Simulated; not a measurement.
# Fe2V2, PBE: a self-consistent calculation at fixed positions

Program: an electronic-structure code (development build), plane waves with its own PAW datasets. The cell is a crystal's, with a point defect. It was generated, and needn't be a real material.

## Input

Lengths are in Å, energies in eV and positions fractional. Keys for the starting density, mixing and convergence are left out.

```yaml
crystal:
  lattice:
    - [2.810593, -0.034231, -2.790982]
    - [0.005478, 2.880566, 0.039709]
    - [2.901932, 0.045188, 2.882321]
  atoms:
    - { symbol: Fe, position: [0.963702, 0.531362, 0.396545] }
    - { symbol: V, position: [0.475363, 0.541833, 0.007645] }
    - { symbol: Fe, position: [0.99176, 0.008348, 0.981492] }
    - { symbol: V, position: [0.52496, 0.025095, 0.472254] }
kpoints:
  mp_grid: { grid: [5, 6, 5], shift: [0.5, 0.0, 0.5] }
magnetization:
  spin_polarized: false
scf:
  occupations: { method: fermi_dirac }
  lower_state_search: "off"
hamiltonian:
  pseudopotentials: { kind: paw }
  xc: pbe
basis:
  ecutwfc: 420
```

## Result

- Free energy: -14785.0552 eV per cell, -3696.2638 eV per atom (its zero depends on the PAW datasets)
- Energy extrapolated to zero smearing: -14784.9535 eV per cell
- Valence electrons: 58
- k-points at the start of the run: 76
- Spin: not polarised

Electrons near each atom are the smooth valence density's integral over a sphere (radii in Å: Fe 1.40, V 1.40). The spheres may overlap, only waves up to 11 Å⁻¹ are summed, and the values aren't ionic charges.

| Atom | Electrons |
|---|---|
| Fe 1 | 16.47 |
| V 2 | 12.86 |
| Fe 3 | 16.35 |
| V 4 | 12.83 |

Long-wave Fourier components of the smooth valence density, as the integral over the cell of the density times exp(-iG·r), in electrons:

| h k l | d, Å | Re | Im |
|---|---|---|---|
| 0 0 1 | 4.089 | 2.76 | -8.75 |
| 1 0 0 | 3.960 | 6.16 | 3.67 |
| 0 1 0 | 2.880 | 0.39 | 2.45 |
| 1 0 1 | 2.855 | 3.94 | -7.45 |
| 1 0 -1 | 2.835 | 0.66 | -0.46 |
| 0 1 1 | 2.380 | 5.22 | 6.91 |
| 1 -1 0 | 2.348 | 0.22 | -0.27 |
| 0 1 -1 | 2.330 | 2.99 | -5.21 |
| 1 1 0 | 2.310 | 0.28 | 1.04 |
| 1 -1 -1 | 2.049 | 27.8 | -0.40 |
| 0 0 2 | 2.045 | 21.8 | 11.6 |
| 1 1 1 | 2.031 | 26.4 | 4.59 |
| 1 -1 1 | 2.024 | 23.2 | 12.3 |
| 1 1 -1 | 1.993 | 25.6 | -8.77 |

This state isn't known to be the ground state. Spin polarisation was switched off, and a magnetic state may lie much lower.
